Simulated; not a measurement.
# O4Ti4Li4, PBE +U: a self-consistent calculation at fixed positions

Program: an electronic-structure code (development build), plane waves with its own PAW datasets. The cell is a known structure type with other elements put in, at an estimated volume. It was generated, and needn't be a real material.

## Input

Lengths are in Å, energies in eV and positions fractional. Keys for the starting density, mixing and convergence are left out.

```yaml
crystal:
  lattice:
    - [0.0, 0.0, 3.87809605]
    - [4.33422253, -4.33422253, 1.93904852]
    - [4.33422253, 4.33422253, -1.93904852]
  atoms:
    - { symbol: O, position: [0.0, 0.3071, 0.3071] }
    - { symbol: O, position: [0.3071, 0.6929, 0.3071] }
    - { symbol: O, position: [0.0, 0.6929, 0.6929] }
    - { symbol: O, position: [0.6929, 0.3071, 0.6929] }
    - { symbol: Ti, position: [0.1569, 0.0, 0.3138] }
    - { symbol: Ti, position: [0.1569, 0.6862, 0.0] }
    - { symbol: Ti, position: [0.8431, 0.0, 0.6862] }
    - { symbol: Ti, position: [0.8431, 0.3138, 0.0] }
    - { symbol: Li, position: [0.1376, 0.3624, 0.6376] }
    - { symbol: Li, position: [0.5, 0.3624, 0.3624] }
    - { symbol: Li, position: [0.8624, 0.6376, 0.3624] }
    - { symbol: Li, position: [0.5, 0.6376, 0.6376] }
kpoints:
  mp_grid: { grid: [5, 3, 3], shift: [0.0, 0.0, 0.0] }
magnetization:
  spin_polarized: true
scf:
  occupations: { method: fermi_dirac, width: 0.013 }
hamiltonian:
  pseudopotentials: { kind: paw }
  xc: pbe
  hubbard:
    projectors: all-electron-ortho-atomic
    sites: [{ species: Ti, l: d, u_eff: 3.36 }]
basis:
  ecutwfc: 420
```

## Result

- Free energy: -13084.4956 eV per cell, -1090.3746 eV per atom (its zero depends on the PAW datasets)
- Energy extrapolated to zero smearing: -13084.4942 eV per cell
- Valence electrons: 84
- k-points at the start of the run: 23 (the crystal's symmetry wasn't imposed)
- Spin: collinear
- Total spin moment of the cell: about 0.0 μB

Electrons near each atom are the smooth valence density's integral over a sphere (radii in Å: O 0.95, Ti 1.40, Li 1.40). The spheres may overlap, only waves up to 11 Å⁻¹ are summed, and the values aren't ionic charges. The spin moments are the program's own, from other spheres that don't overlap.

| Atom | Electrons | Spin moment, μB |
|---|---|---|
| O 1 | 5.85 | 0.00 |
| O 2 | 5.86 | -0.04 |
| O 3 | 5.85 | 0.00 |
| O 4 | 5.86 | 0.04 |
| Ti 5 | 11.48 | 0.91 |
| Ti 6 | 11.48 | 0.91 |
| Ti 7 | 11.48 | -0.91 |
| Ti 8 | 11.48 | -0.91 |
| Li 9 | 3.57 | 0.00 |
| Li 10 | 3.57 | 0.00 |
| Li 11 | 3.57 | 0.00 |
| Li 12 | 3.57 | 0.00 |

Long-wave Fourier components of the smooth valence density, as its integral over the cell times exp(-iG·r), in electrons:

| h k l | d, Å | Re | Im |
|---|---|---|---|
| 0 0 1 | 6.130 | -1.75 | 0.00 |
| 0 1 0 | 6.130 | -1.75 | 0.00 |
| 0 1 1 | 4.334 | -8.04 | 0.00 |
| 0 1 -1 | 4.334 | -8.03 | 0.00 |
| 1 1 -1 | 3.540 | 22.9 | 0.00 |
| 1 0 -1 | 3.540 | 22.9 | 0.00 |
| 1 1 0 | 3.540 | 22.9 | 0.00 |
| 1 0 0 | 3.540 | 22.9 | 0.00 |
| 0 0 2 | 3.065 | -9.88 | 0.00 |
| 0 2 0 | 3.065 | -9.88 | 0.00 |
| 1 1 -2 | 2.742 | -12.2 | 0.00 |
| 1 2 -1 | 2.742 | -12.2 | 0.00 |
| 1 0 -2 | 2.742 | -12.2 | 0.00 |
| 1 2 0 | 2.742 | -12.2 | 0.00 |

This state isn't known to be the ground state.
